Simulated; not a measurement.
# RuNi2Li3Ge6, a composed functional: a self-consistent calculation at fixed positions

Program: an electronic-structure code (development build), plane waves with its own PAW datasets. The cell is a known structure type with other elements put in, at an estimated volume. It was generated, and needn't be a real material.

## Input

Lengths are in Å, energies in eV and positions fractional. Keys for the starting density, mixing and convergence are left out.

```yaml
crystal:
  lattice:
    - [2.81946, 4.878512, 0.0]
    - [2.81946, -4.878512, 0.0]
    - [1.891227, 0.0, -5.283436]
  atoms:
    - { symbol: Ru, position: [0.0, 0.0, 0.0] }
    - { symbol: Ni, position: [0.3337, 0.6663, 0.0] }
    - { symbol: Ni, position: [0.6663, 0.3337, 0.0] }
    - { symbol: Li, position: [0.164, 0.836, 0.5] }
    - { symbol: Li, position: [0.836, 0.164, 0.5] }
    - { symbol: Li, position: [0.5, 0.5, 0.5] }
    - { symbol: Ge, position: [0.7632, 0.7632, 0.771] }
    - { symbol: Ge, position: [0.2368, 0.2368, 0.229] }
    - { symbol: Ge, position: [0.4083, 0.0873, 0.7717] }
    - { symbol: Ge, position: [0.9127, 0.5917, 0.2283] }
    - { symbol: Ge, position: [0.5917, 0.9127, 0.2283] }
    - { symbol: Ge, position: [0.0873, 0.4083, 0.7717] }
kpoints:
  mp_grid: { grid: [4, 4, 4], shift: [0.0, 0.0, 0.5] }
magnetization:
  spin_polarized: false
scf:
  occupations: { method: fermi_dirac }
  lower_state_search: "off"
hamiltonian:
  pseudopotentials: { kind: paw }
  xc: { exchange: { b88: 0.33, pbe: 0.67 }, correlation: pbe }
basis:
  ecutwfc: 420
```

## Result

- Free energy: -43965.1966 eV per cell, -3663.7664 eV per atom (its zero depends on the PAW datasets)
- Energy extrapolated to zero smearing: -43965.1019 eV per cell
- Valence electrons: 145
- k-points at the start of the run: 20
- Spin: not polarised

Electrons near each atom are the smooth valence density's integral over a sphere (radii in Å: Ru 1.40, Ni 1.38, Li 1.40, Ge 1.40). The spheres may overlap, only waves up to 11 Å⁻¹ are summed, and the values aren't ionic charges.

| Atom | Electrons |
|---|---|
| Ru 1 | 16.64 |
| Ni 2 | 18.44 |
| Ni 3 | 18.44 |
| Li 4 | 3.49 |
| Li 5 | 3.49 |
| Li 6 | 3.55 |
| Ge 7 | 13.65 |
| Ge 8 | 13.65 |
| Ge 9 | 13.57 |
| Ge 10 | 13.57 |
| Ge 11 | 13.57 |
| Ge 12 | 13.57 |

Long-wave Fourier components of the smooth valence density, as its integral over the cell times exp(-iG·r), in electrons:

| h k l | d, Å | Re | Im |
|---|---|---|---|
| 0 0 1 | 5.283 | 48.4 | 0.00 |
| 1 -1 0 | 4.878 | 0.59 | 0.00 |
| 0 1 0 | 4.663 | -0.72 | 0.00 |
| 1 0 0 | 4.663 | -0.72 | 0.00 |
| 0 1 1 | 4.160 | -1.50 | 0.00 |
| 1 0 1 | 4.160 | -1.50 | 0.00 |
| 1 -1 1 | 3.584 | -3.20 | 0.00 |
| 1 -1 -1 | 3.584 | -3.20 | 0.00 |
| 0 1 -1 | 3.074 | -5.00 | 0.00 |
| 1 0 -1 | 3.074 | -5.00 | 0.00 |
| 1 1 1 | 2.777 | 20.6 | 0.00 |
| 1 -2 0 | 2.773 | 31.1 | 0.00 |
| 2 -1 0 | 2.773 | 31.1 | 0.00 |
| 0 1 2 | 2.661 | -5.33 | 0.00 |

This state isn't known to be the ground state.
